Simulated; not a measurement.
# Ba2Sb4, PBE: a self-consistent calculation at fixed positions

Program: an electronic-structure code (development build), plane waves with its own PAW datasets. The cell is strained, with displaced atoms. It was generated, and needn't be a real material.

## Input

Lengths are in Å, energies in eV and positions fractional. Keys for the starting density, mixing and convergence are left out.

```yaml
crystal:
  lattice:
    - [5.176603, 0.005425, 0.012006]
    - [0.004565, 4.354131, 0.010342]
    - [-1.867658, 0.019954, 9.243442]
  atoms:
    - { symbol: Ba, position: [0.431544, 0.282801, 0.280425] }
    - { symbol: Ba, position: [0.59746, 0.703244, 0.738043] }
    - { symbol: Sb, position: [0.811772, 0.240892, 0.010584] }
    - { symbol: Sb, position: [0.146697, 0.818356, 0.980884] }
    - { symbol: Sb, position: [0.030936, 0.243684, 0.610487] }
    - { symbol: Sb, position: [0.92406, 0.804715, 0.41253] }
kpoints:
  mp_grid: { grid: [4, 4, 2], shift: [0.0, 0.0, 0.0] }
magnetization:
  spin_polarized: false
scf:
  occupations: { method: fermi_dirac }
  lower_state_search: "off"
hamiltonian:
  pseudopotentials: { kind: paw }
  xc: pbe
basis:
  ecutwfc: 420
```

## Result

- Free energy: -37840.5962 eV per cell, -6306.7660 eV per atom (its zero depends on the PAW datasets)
- Energy extrapolated to zero smearing: -37840.5720 eV per cell
- Valence electrons: 80
- k-points at the start of the run: 20
- Spin: not polarised

Electrons near each atom are the smooth valence density's integral over a sphere (radii in Å: Ba 1.40, Sb 1.40). The spheres may overlap, only waves up to 11 Å⁻¹ are summed, and the values aren't ionic charges.

| Atom | Electrons |
|---|---|
| Ba 1 | 7.38 |
| Ba 2 | 7.42 |
| Sb 3 | 13.21 |
| Sb 4 | 13.18 |
| Sb 5 | 13.15 |
| Sb 6 | 13.17 |

Long-wave Fourier components of the smooth valence density, as the integral over the cell of the density times exp(-iG·r), in electrons:

| h k l | d, Å | Re | Im |
|---|---|---|---|
| 0 0 1 | 9.248 | 2.89 | 2.54 |
| 1 0 0 | 5.076 | 23.5 | 5.89 |
| 1 0 -1 | 4.870 | -4.90 | -4.06 |
| 0 0 2 | 4.624 | 18.7 | 1.50 |
| 0 1 0 | 4.354 | 6.88 | -1.76 |
| 1 0 1 | 4.123 | -4.18 | 1.70 |
| 0 1 1 | 3.946 | 2.58 | -2.44 |
| 0 1 -1 | 3.932 | 1.32 | 0.78 |
| 1 0 -2 | 3.810 | 26.2 | 4.32 |
| 1 1 0 | 3.310 | 13.6 | -0.90 |
| 1 -1 0 | 3.300 | 1.42 | -2.31 |
| 1 1 -1 | 3.247 | 2.80 | -2.15 |
| 1 -1 -1 | 3.245 | -7.92 | -4.01 |
| 0 1 2 | 3.177 | -10.9 | 4.35 |

This state isn't known to be the ground state.
